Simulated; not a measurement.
# Bi2O4Br2Sr2, PBE: a self-consistent calculation at fixed positions

Program: an electronic-structure code (development build), plane waves with its own PAW datasets. The cell matches entry 1533333 of the Crystallography Open Database, at 1.006 times its volume per atom.

## Input

Lengths are in Å, energies in eV and positions fractional. Keys for the starting density, mixing and convergence are left out.

```yaml
crystal:
  lattice:
    - [5.77994, 0.0, 0.0]
    - [2.88997, -6.426019, 0.0]
    - [0.0, 0.0, -5.65808]
  atoms:
    - { symbol: Bi, position: [0.0796, 0.8408, 0.75] }
    - { symbol: Bi, position: [0.9204, 0.1592, 0.25] }
    - { symbol: O, position: [0.247, 0.0, 0.0] }
    - { symbol: O, position: [0.753, 0.0, 0.5] }
    - { symbol: O, position: [0.753, 0.0, 0.0] }
    - { symbol: O, position: [0.247, 0.0, 0.5] }
    - { symbol: Br, position: [0.7456, 0.5088, 0.75] }
    - { symbol: Br, position: [0.2544, 0.4912, 0.25] }
    - { symbol: Sr, position: [0.3943, 0.2114, 0.75] }
    - { symbol: Sr, position: [0.6057, 0.7886, 0.25] }
kpoints:
  mp_grid: { grid: [4, 3, 3], shift: [0.0, 0.0, 0.5] }
magnetization:
  spin_polarized: false
scf:
  occupations: { method: fermi_dirac }
  lower_state_search: "off"
hamiltonian:
  pseudopotentials: { kind: paw }
  xc: pbe
basis:
  ecutwfc: 420
```

## Result

- Free energy: -39726.9747 eV per cell, -3972.6975 eV per atom (its zero depends on the PAW datasets)
- Energy extrapolated to zero smearing: -39726.9747 eV per cell
- Valence electrons: 88
- k-points at the start of the run: 14
- Spin: not polarised

Electrons near each atom are the smooth valence density's integral over a sphere (radii in Å: Bi 1.40, O 0.95, Br 1.40, Sr 1.40). The spheres may overlap, only waves up to 11 Å⁻¹ are summed, and the values aren't ionic charges.

| Atom | Electrons |
|---|---|
| Bi 1 | 12.74 |
| Bi 2 | 12.74 |
| O 3 | 5.66 |
| O 4 | 5.66 |
| O 5 | 5.66 |
| O 6 | 5.66 |
| Br 7 | 6.09 |
| Br 8 | 6.09 |
| Sr 9 | 8.11 |
| Sr 10 | 8.11 |

Long-wave Fourier components of the smooth valence density, as the integral over the cell of the density times exp(-iG·r), in electrons:

| h k l | d, Å | Re | Im |
|---|---|---|---|
| 0 1 0 | 6.426 | 28.8 | 0.00 |
| 1 0 0 | 5.271 | 8.92 | 0.00 |
| 1 1 0 | 5.271 | 8.92 | 0.00 |
| 0 1 1 | 4.247 | -5.51 | 0.00 |
| 0 1 -1 | 4.247 | 5.51 | 0.00 |
| 1 0 1 | 3.857 | 8.41 | 0.00 |
| 1 0 -1 | 3.857 | -8.41 | 0.00 |
| 1 1 1 | 3.857 | -8.41 | 0.00 |
| 1 1 -1 | 3.857 | 8.41 | 0.00 |
| 1 2 0 | 3.442 | 6.41 | 0.00 |
| 1 -1 0 | 3.442 | 6.41 | 0.00 |
| 0 2 0 | 3.213 | 9.31 | 0.00 |
| 1 2 1 | 2.940 | -29.2 | 0.00 |
| 1 2 -1 | 2.940 | 29.2 | 0.00 |

This state isn't known to be the ground state.
